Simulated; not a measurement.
# ReO6Sr2Zn, r2SCAN0: a self-consistent calculation at fixed positions

Program: an electronic-structure code (development build), plane waves with its own PAW datasets. The cell is strained, with displaced atoms. It was generated, and needn't be a real material.

## Input

Lengths are in Å, energies in eV and positions fractional. Keys for the starting density, mixing and convergence are left out.

```yaml
crystal:
  lattice:
    - [0.014386, 5.489436, -0.058655]
    - [5.550364, 0.014386, -0.017146]
    - [2.794678, 2.793997, -4.001651]
  atoms:
    - { symbol: Re, position: [0.47704, 0.480012, 0.015566] }
    - { symbol: O, position: [0.272888, 0.266902, 0.468656] }
    - { symbol: O, position: [0.744749, 0.725956, 0.536379] }
    - { symbol: O, position: [0.199775, 0.26529, 0.014174] }
    - { symbol: O, position: [0.299719, 0.770996, 0.999959] }
    - { symbol: O, position: [0.795294, 0.730573, 0.972703] }
    - { symbol: O, position: [0.704505, 0.227199, 0.996232] }
    - { symbol: Sr, position: [0.726372, 0.234139, 0.499891] }
    - { symbol: Sr, position: [0.255002, 0.759161, 0.489815] }
    - { symbol: Zn, position: [0.027848, 0.973323, 0.015468] }
kpoints:
  mp_grid: { grid: [2, 2, 3], shift: [0, 0, 0] }
magnetization:
  spin_polarized: false
scf:
  occupations: { method: fermi_dirac }
hamiltonian:
  pseudopotentials: { kind: paw }
  xc: r2scan0
basis:
  ecutwfc: 500
```

## Result

The hybrid ran on the mesh above. Its free energy and density were then corrected to a 4×4×5 mesh, by adding the change that an r2SCAN run showed between the two meshes.

- Free energy: -24726.2832 eV per cell, -2472.6283 eV per atom (its zero depends on the PAW datasets)
- Valence electrons: 83
- k-points at the start of the run: 8
- Spin: not polarised

Electrons near each atom are the smooth valence density's integral over a sphere (radii in Å: Re 1.40, O 0.95, Sr 1.40, Zn 1.40). The spheres may overlap, only waves up to 11 Å⁻¹ are summed, and the values aren't ionic charges.

| Atom | Electrons |
|---|---|
| Re 1 | 14.85 |
| O 2 | 5.85 |
| O 3 | 5.82 |
| O 4 | 5.82 |
| O 5 | 5.90 |
| O 6 | 5.75 |
| O 7 | 5.80 |
| Sr 8 | 8.05 |
| Sr 9 | 8.05 |
| Zn 10 | 12.10 |

Long-wave Fourier components of the smooth valence density, as its integral over the cell times exp(-iG·r), in electrons:

| h k l | d, Å | Re | Im |
|---|---|---|---|
| 0 1 1 | 4.559 | -3.49 | 0.23 |
| 1 0 1 | 4.558 | -3.35 | -2.84 |
| 0 1 0 | 4.533 | -1.00 | 0.38 |
| 1 0 0 | 4.468 | -3.03 | -3.04 |
| 0 0 1 | 3.963 | 18.0 | -1.58 |
| 1 1 1 | 3.913 | 16.5 | -1.81 |
| 1 -1 0 | 3.893 | 16.3 | -4.06 |
| 1 1 2 | 2.812 | 14.4 | -0.15 |
| 1 -1 1 | 2.792 | 14.5 | -2.27 |
| 0 2 1 | 2.775 | 15.5 | 3.18 |
| 1 -1 -1 | 2.762 | 13.8 | -0.58 |
| 1 1 0 | 2.758 | 14.2 | 2.54 |
| 2 0 1 | 2.744 | 16.3 | -2.41 |
| 1 0 2 | 2.401 | 1.07 | -2.61 |

This state isn't known to be the ground state.
